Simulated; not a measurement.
# Gd2S4, PBEsol with spin-orbit coupling: a self-consistent calculation at fixed positions

Program: an electronic-structure code (development build), plane waves with its own PAW datasets. The cell matches entry 4343635 of the Crystallography Open Database, at 0.981 times its volume per atom.

## Input

Lengths are in Å, energies in eV and positions fractional. Keys for the starting density, mixing and convergence are left out.

```yaml
crystal:
  lattice:
    - [0.0, 3.915893, 3.915893]
    - [3.915893, 0.0, 3.915893]
    - [3.915893, 3.915893, 0.0]
  atoms:
    - { symbol: Gd, position: [0.0, 0.0, 0.0], spin: 7, spin_axis: [0.70711, 0.70711, 0.0] }
    - { symbol: Gd, position: [0.25, 0.25, 0.25], spin: 7, spin_axis: [0.70711, 0.70711, 0.0] }
    - { symbol: S, position: [0.625, 0.625, 0.625] }
    - { symbol: S, position: [0.125, 0.625, 0.625] }
    - { symbol: S, position: [0.625, 0.625, 0.125] }
    - { symbol: S, position: [0.625, 0.125, 0.625] }
kpoints:
  mp_grid: { grid: [4, 4, 4], shift: [0.0, 0.0, 0.0] }
magnetization:
  noncollinear: true
  spin_orbit: true
scf:
  occupations: { method: fermi_dirac, width: 0.0203 }
hamiltonian:
  pseudopotentials: { kind: paw_fr }
  xc: pbesol
basis:
  ecutwfc: 420
```

## Result

- Free energy: -22017.4951 eV per cell, -3669.5825 eV per atom (its zero depends on the PAW datasets)
- Energy extrapolated to zero smearing: -22017.4902 eV per cell
- Valence electrons: 60
- k-points at the start of the run: 18
- Spin: spinor wavefunctions
- Total spin moment of the cell: about (10.1, 10.1, 0.0) μB

Electrons near each atom are the smooth valence density's integral over a sphere (radii in Å: Gd 1.40, S 1.32). The spheres may overlap, only waves up to 11 Å⁻¹ are summed, and the values aren't ionic charges. The spin moments are the program's own, under a smooth weight round each atom that overlaps its neighbours', so an atom can show some of a neighbour's spin and they needn't add up to the total.

| Atom | Electrons | Spin moment (x, y, z), μB |
|---|---|---|
| Gd 1 | 15.69 | 4.66, 4.66, 0.00 |
| Gd 2 | 15.69 | 4.66, 4.66, 0.00 |
| S 3 | 5.16 | -0.03, -0.03, 0.00 |
| S 4 | 5.16 | -0.02, -0.02, 0.00 |
| S 5 | 5.16 | -0.03, -0.03, 0.00 |
| S 6 | 5.16 | -0.02, -0.02, 0.00 |

Long-wave Fourier components of the smooth valence density, as its integral over the cell times exp(-iG·r), in electrons:

| h k l | d, Å | Re | Im |
|---|---|---|---|
| 0 1 0 | 4.522 | 7.68 | -7.68 |
| 1 0 0 | 4.522 | 7.68 | -7.68 |
| 0 0 1 | 4.522 | 7.69 | -7.69 |
| 1 1 1 | 4.522 | 7.69 | 7.69 |
| 1 -1 0 | 2.769 | 19.3 | 0.00 |
| 0 1 -1 | 2.769 | 19.3 | 0.00 |
| 1 0 -1 | 2.769 | 19.3 | 0.00 |
| 1 2 1 | 2.769 | 19.3 | 0.00 |
| 2 1 1 | 2.769 | 19.3 | 0.00 |
| 1 1 2 | 2.769 | 19.3 | 0.00 |
| 0 2 1 | 2.361 | 10.4 | 10.4 |
| 1 2 0 | 2.361 | 10.4 | 10.4 |
| 1 -1 1 | 2.361 | 10.4 | -10.4 |
| 1 -1 -1 | 2.361 | 10.4 | 10.4 |

This state isn't known to be the ground state.
